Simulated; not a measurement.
# Se4SnCdCu2, PBE: a self-consistent calculation at fixed positions

Program: an electronic-structure code (development build), plane waves with its own PAW datasets. The cell is strained, with displaced atoms. It was generated, and needn't be a real material.

## Input

Lengths are in Å, energies in eV and positions fractional. Keys for the starting density, mixing and convergence are left out.

```yaml
crystal:
  lattice:
    - [0.079963, 5.755056, 0.04849]
    - [5.720786, 0.079963, -0.049906]
    - [2.949154, 2.870114, -5.789363]
  atoms:
    - { symbol: Se, position: [0.392337, 0.406125, 0.728558] }
    - { symbol: Se, position: [0.601889, 0.129682, 0.274361] }
    - { symbol: Se, position: [0.879369, 0.896471, 0.7105] }
    - { symbol: Se, position: [0.13334, 0.603862, 0.275095] }
    - { symbol: Sn, position: [0.485631, 0.502784, 0.001544] }
    - { symbol: Cd, position: [0.002068, 0.98525, 0.00646] }
    - { symbol: Cu, position: [0.736522, 0.236119, 0.530525] }
    - { symbol: Cu, position: [0.2634, 0.753908, 0.485519] }
kpoints:
  mp_grid: { grid: [4, 4, 3], shift: [0.0, 0.0, 0.0] }
magnetization:
  spin_polarized: false
scf:
  occupations: { method: fermi_dirac }
  lower_state_search: "off"
hamiltonian:
  pseudopotentials: { kind: paw }
  xc: pbe
basis:
  ecutwfc: 420
```

## Result

- Free energy: -49407.6476 eV per cell, -6175.9560 eV per atom (its zero depends on the PAW datasets)
- Energy extrapolated to zero smearing: -49407.6402 eV per cell
- Valence electrons: 136
- k-points at the start of the run: 26
- Spin: not polarised

Electrons near each atom are the smooth valence density's integral over a sphere (radii in Å: Se 1.40, Sn 1.40, Cd 1.40, Cu 1.40). The spheres may overlap, only waves up to 11 Å⁻¹ are summed, and the values aren't ionic charges.

| Atom | Electrons |
|---|---|
| Se 1 | 15.18 |
| Se 2 | 15.14 |
| Se 3 | 15.21 |
| Se 4 | 15.21 |
| Sn 5 | 12.40 |
| Cd 6 | 18.72 |
| Cu 7 | 18.73 |
| Cu 8 | 18.64 |

Long-wave Fourier components of the smooth valence density, as its integral over the cell times exp(-iG·r), in electrons:

| h k l | d, Å | Re | Im |
|---|---|---|---|
| 0 0 1 | 5.787 | -15.2 | 0.71 |
| 1 0 0 | 5.187 | 0.51 | -2.38 |
| 0 1 1 | 5.163 | 5.83 | 1.08 |
| 1 0 1 | 5.117 | 0.60 | -1.63 |
| 0 1 0 | 5.092 | 5.83 | 0.85 |
| 1 1 1 | 4.114 | -6.62 | 1.46 |
| 1 -1 0 | 4.000 | -6.69 | 3.01 |
| 1 1 2 | 3.354 | 51.8 | -47.1 |
| 1 1 0 | 3.352 | 56.4 | 48.5 |
| 1 -1 -1 | 3.328 | 54.2 | -45.0 |
| 1 -1 1 | 3.254 | 49.6 | 40.5 |
| 1 0 -1 | 3.230 | 13.8 | -1.52 |
| 0 1 2 | 3.225 | 3.07 | 0.07 |
| 1 0 2 | 3.179 | 16.4 | -2.93 |

This state isn't known to be the ground state.
